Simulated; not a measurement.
# Se4Nb2Na2F, a composed functional: a self-consistent calculation at fixed positions

Program: an electronic-structure code (development build), plane waves with its own PAW datasets. The cell is a crystal's, with a point defect. It was generated, and needn't be a real material.

## Input

Lengths are in Å, energies in eV and positions fractional. Keys for the starting density, mixing and convergence are left out.

```yaml
crystal:
  lattice:
    - [1.782613, 3.082185, -0.004148]
    - [-1.790778, 3.0869, -0.040202]
    - [0.159382, -0.113191, 15.718793]
  atoms:
    - { symbol: Se, position: [0.295834, 0.372543, 0.139247] }
    - { symbol: Se, position: [0.659557, 0.65913, 0.629929] }
    - { symbol: Se, position: [0.303541, 0.358083, 0.355941] }
    - { symbol: Se, position: [0.695552, 0.679029, 0.863185] }
    - { symbol: Nb, position: [0.037, 0.029664, 0.253445] }
    - { symbol: Nb, position: [0.963323, 0.036181, 0.748572] }
    - { symbol: Na, position: [0.002281, 0.9961, 0.995831] }
    - { symbol: Na, position: [0.009578, 0.991722, 0.505026] }
    - { symbol: F, position: [0.334162, 0.280598, 0.608687] }
kpoints:
  mp_grid: { grid: [6, 6, 2], shift: [0.5, 0.5, 0.5] }
magnetization:
  spin_polarized: false
scf:
  occupations: { method: fermi_dirac }
  lower_state_search: "off"
hamiltonian:
  pseudopotentials: { kind: paw }
  xc: { exchange: { slater: 0.36, rpbe: 0.64 }, correlation: vwn5 }
basis:
  ecutwfc: 420
```

## Result

- Free energy: -34751.1919 eV per cell, -3861.2435 eV per atom (its zero depends on the PAW datasets)
- Energy extrapolated to zero smearing: -34751.1311 eV per cell
- Valence electrons: 115
- k-points at the start of the run: 36
- Spin: not polarised

Electrons near each atom are the smooth valence density's integral over a sphere (radii in Å: Se 1.40, Nb 1.40, Na 1.40, F 0.96). The spheres may overlap, only waves up to 11 Å⁻¹ are summed, and the values aren't ionic charges.

| Atom | Electrons |
|---|---|
| Se 1 | 15.15 |
| Se 2 | 15.40 |
| Se 3 | 15.28 |
| Se 4 | 15.16 |
| Nb 5 | 11.30 |
| Nb 6 | 11.16 |
| Na 7 | 8.29 |
| Na 8 | 8.30 |
| F 9 | 6.82 |

Long-wave Fourier components of the smooth valence density, as its integral over the cell times exp(-iG·r), in electrons:

| h k l | d, Å | Re | Im |
|---|---|---|---|
| 0 0 1 | 15.715 | -5.89 | 3.82 |
| 0 0 2 | 7.858 | -14.5 | -6.69 |
| 0 0 3 | 5.238 | 3.33 | 10.7 |
| 0 0 4 | 3.929 | -21.6 | -6.57 |
| 0 0 5 | 3.143 | 4.62 | 2.91 |
| 0 1 0 | 3.095 | 0.49 | -5.01 |
| 1 0 0 | 3.088 | 7.78 | -6.59 |
| 1 1 0 | 3.084 | -1.13 | 2.04 |
| 0 1 -1 | 3.051 | 24.5 | 1.35 |
| 1 0 1 | 3.036 | -27.2 | 0.93 |
| 1 1 -1 | 3.035 | -21.6 | 1.54 |
| 1 0 -1 | 3.025 | 34.8 | 7.22 |
| 0 1 1 | 3.022 | -22.4 | 7.44 |
| 1 1 1 | 3.018 | 23.8 | -2.56 |

This state isn't known to be the ground state.
